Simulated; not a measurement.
# Sr3In2Br2O5, PBEsol: a self-consistent calculation at fixed positions

Program: an electronic-structure code (development build), plane waves with its own PAW datasets. The cell is a known structure type with other elements put in, then strained and with its atoms displaced. It was generated, and needn't be a real material.

## Input

Lengths are in Å, energies in eV and positions fractional. Keys for the starting density, mixing and convergence are left out.

```yaml
crystal:
  lattice:
    - [-0.002308, 4.062774, -0.006092]
    - [4.037132, -0.002308, 0.000126]
    - [2.01703, 2.048742, -12.307401]
  atoms:
    - { symbol: Sr, position: [0.497723, 0.517397, 0.997367] }
    - { symbol: Sr, position: [0.357497, 0.34435, 0.312191] }
    - { symbol: Sr, position: [0.664946, 0.6912, 0.687299] }
    - { symbol: In, position: [0.066196, 0.083531, 0.847004] }
    - { symbol: In, position: [0.933327, 0.913447, 0.152335] }
    - { symbol: Br, position: [0.19707, 0.168907, 0.592424] }
    - { symbol: Br, position: [0.817972, 0.786451, 0.411888] }
    - { symbol: O, position: [0.557408, 0.093283, 0.830882] }
    - { symbol: O, position: [0.044951, 0.573576, 0.826214] }
    - { symbol: O, position: [0.409485, 0.914217, 0.173625] }
    - { symbol: O, position: [0.927598, 0.416585, 0.191233] }
    - { symbol: O, position: [0.007526, 0.990713, 0.998523] }
kpoints:
  mp_grid: { grid: [5, 5, 2], shift: [0.0, 0.0, 0.5] }
magnetization:
  spin_polarized: false
scf:
  occupations: { method: fermi_dirac, width: 0.0524 }
  lower_state_search: "off"
hamiltonian:
  pseudopotentials: { kind: paw }
  xc: pbesol
basis:
  ecutwfc: 420
```

## Result

- Free energy: -29816.1861 eV per cell, -2484.6822 eV per atom (its zero depends on the PAW datasets)
- Energy extrapolated to zero smearing: -29816.1861 eV per cell
- Valence electrons: 100
- k-points at the start of the run: 25
- Spin: not polarised

Electrons near each atom are the smooth valence density's integral over a sphere (radii in Å: Sr 1.40, In 1.40, Br 1.40, O 0.95). The spheres may overlap, only waves up to 11 Å⁻¹ are summed, and the values aren't ionic charges.

| Atom | Electrons |
|---|---|
| Sr 1 | 7.99 |
| Sr 2 | 8.11 |
| Sr 3 | 8.10 |
| In 4 | 12.44 |
| In 5 | 12.29 |
| Br 6 | 6.17 |
| Br 7 | 6.15 |
| O 8 | 5.71 |
| O 9 | 5.72 |
| O 10 | 5.71 |
| O 11 | 5.71 |
| O 12 | 5.85 |

Long-wave Fourier components of the smooth valence density, as its integral over the cell times exp(-iG·r), in electrons:

| h k l | d, Å | Re | Im |
|---|---|---|---|
| 0 0 1 | 12.304 | 21.7 | 0.01 |
| 0 0 2 | 6.152 | -14.2 | 1.22 |
| 0 0 3 | 4.101 | -14.3 | 2.45 |
| 1 0 1 | 4.010 | 8.69 | -0.51 |
| 1 0 0 | 4.007 | 12.5 | -0.08 |
| 0 1 0 | 3.984 | 12.0 | 1.71 |
| 0 1 1 | 3.984 | 10.5 | 2.08 |
| 1 0 2 | 3.645 | 4.12 | -0.57 |
| 1 0 -1 | 3.636 | 7.77 | -0.84 |
| 0 1 -1 | 3.622 | 5.90 | -1.23 |
| 0 1 2 | 3.622 | 10.2 | -1.08 |
| 1 0 3 | 3.138 | -8.86 | 0.33 |
| 1 0 -2 | 3.129 | -6.54 | -0.72 |
| 0 1 -2 | 3.122 | -8.67 | 3.45 |

This state isn't known to be the ground state.
